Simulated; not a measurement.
# Cs2Cu4Br5P, r2SCAN +U: a self-consistent calculation at fixed positions

Program: an electronic-structure code (development build), plane waves with its own PAW datasets. The cell is a crystal's, with a point defect. It was generated, and needn't be a real material.

## Input

Lengths are in Å, energies in eV and positions fractional. Keys for the starting density, mixing and convergence are left out.

```yaml
crystal:
  lattice:
    - [4.529376, 6.329892, -0.167028]
    - [4.878298, -6.608832, -0.264246]
    - [0.253979, -0.04577, -5.96625]
  atoms:
    - { symbol: Cs, position: [0.658639, 0.308141, 0.744662] }
    - { symbol: Cs, position: [0.327884, 0.68517, 0.272976] }
    - { symbol: Cu, position: [0.835626, 0.836874, 0.000503] }
    - { symbol: Cu, position: [0.163408, 0.166251, 0.455761] }
    - { symbol: Cu, position: [0.166605, 0.169194, 0.03275] }
    - { symbol: Cu, position: [0.854178, 0.861588, 0.491456] }
    - { symbol: Br, position: [0.123359, 0.879979, 0.757067] }
    - { symbol: Br, position: [0.881346, 0.10423, 0.262545] }
    - { symbol: Br, position: [0.587979, 0.829889, 0.765211] }
    - { symbol: Br, position: [0.404301, 0.152736, 0.261286] }
    - { symbol: P, position: [0.807018, 0.559383, 0.287646] }
    - { symbol: Br, position: [0.19469, 0.427931, 0.772356] }
kpoints:
  mp_grid: { grid: [3, 3, 3], shift: [0.5, 0.0, 0.0] }
magnetization:
  spin_polarized: false
scf:
  occupations: { method: fermi_dirac, width: 0.0537 }
  lower_state_search: "off"
hamiltonian:
  pseudopotentials: { kind: paw }
  xc: r2scan
  hubbard:
    projectors: all-electron-ortho-atomic
    sites: [{ species: Cu, l: d, u: 3.94, j: 0.42 }]
basis:
  ecutwfc: 500
```

## Result

- Free energy: -52624.9649 eV per cell, -4385.4137 eV per atom (its zero depends on the PAW datasets)
- Energy extrapolated to zero smearing: -52624.8911 eV per cell
- Valence electrons: 134
- k-points at the start of the run: 14
- Spin: not polarised

Electrons near each atom are the smooth valence density's integral over a sphere (radii in Å: Cs 1.40, Cu 1.40, Br 1.40, P 1.39). The spheres may overlap, only waves up to 11 Å⁻¹ are summed, and the values aren't ionic charges.

| Atom | Electrons |
|---|---|
| Cs 1 | 6.68 |
| Cs 2 | 6.68 |
| Cu 3 | 18.32 |
| Cu 4 | 18.55 |
| Cu 5 | 18.48 |
| Cu 6 | 18.43 |
| Br 7 | 6.09 |
| Br 8 | 6.23 |
| Br 9 | 6.17 |
| Br 10 | 6.28 |
| P 11 | 3.98 |
| Br 12 | 6.09 |

Eigenvalues of the Hubbard occupation matrices (for one spin):

- Cu 3 3d: 0.98 0.98 0.99 1.00 1.00
- Cu 4 3d: 0.98 0.99 0.99 1.00 1.00
- Cu 5 3d: 0.99 0.99 0.99 1.00 1.00
- Cu 6 3d: 0.98 0.98 0.99 0.99 1.00

Long-wave Fourier components of the smooth valence density, as its integral over the cell times exp(-iG·r), in electrons:

| h k l | d, Å | Re | Im |
|---|---|---|---|
| 0 1 0 | 7.795 | 39.7 | -2.51 |
| 1 0 0 | 7.393 | 33.4 | -3.66 |
| 1 -1 0 | 6.461 | 64.9 | 3.02 |
| 0 0 1 | 5.948 | -0.97 | -7.47 |
| 0 1 1 | 4.922 | -9.43 | -5.60 |
| 1 0 1 | 4.783 | -8.10 | -4.98 |
| 1 1 0 | 4.685 | -22.4 | 3.36 |
| 0 1 -1 | 4.556 | 5.62 | 7.60 |
| 1 0 -1 | 4.499 | 4.81 | 4.66 |
| 1 -1 -1 | 4.401 | 0.49 | 9.18 |
| 1 -1 1 | 4.351 | 1.38 | -8.15 |
| 1 -2 0 | 3.999 | 43.2 | 1.50 |
| 0 2 0 | 3.897 | -30.8 | 3.49 |
| 1 1 1 | 3.848 | -13.7 | 2.20 |

This state isn't known to be the ground state.
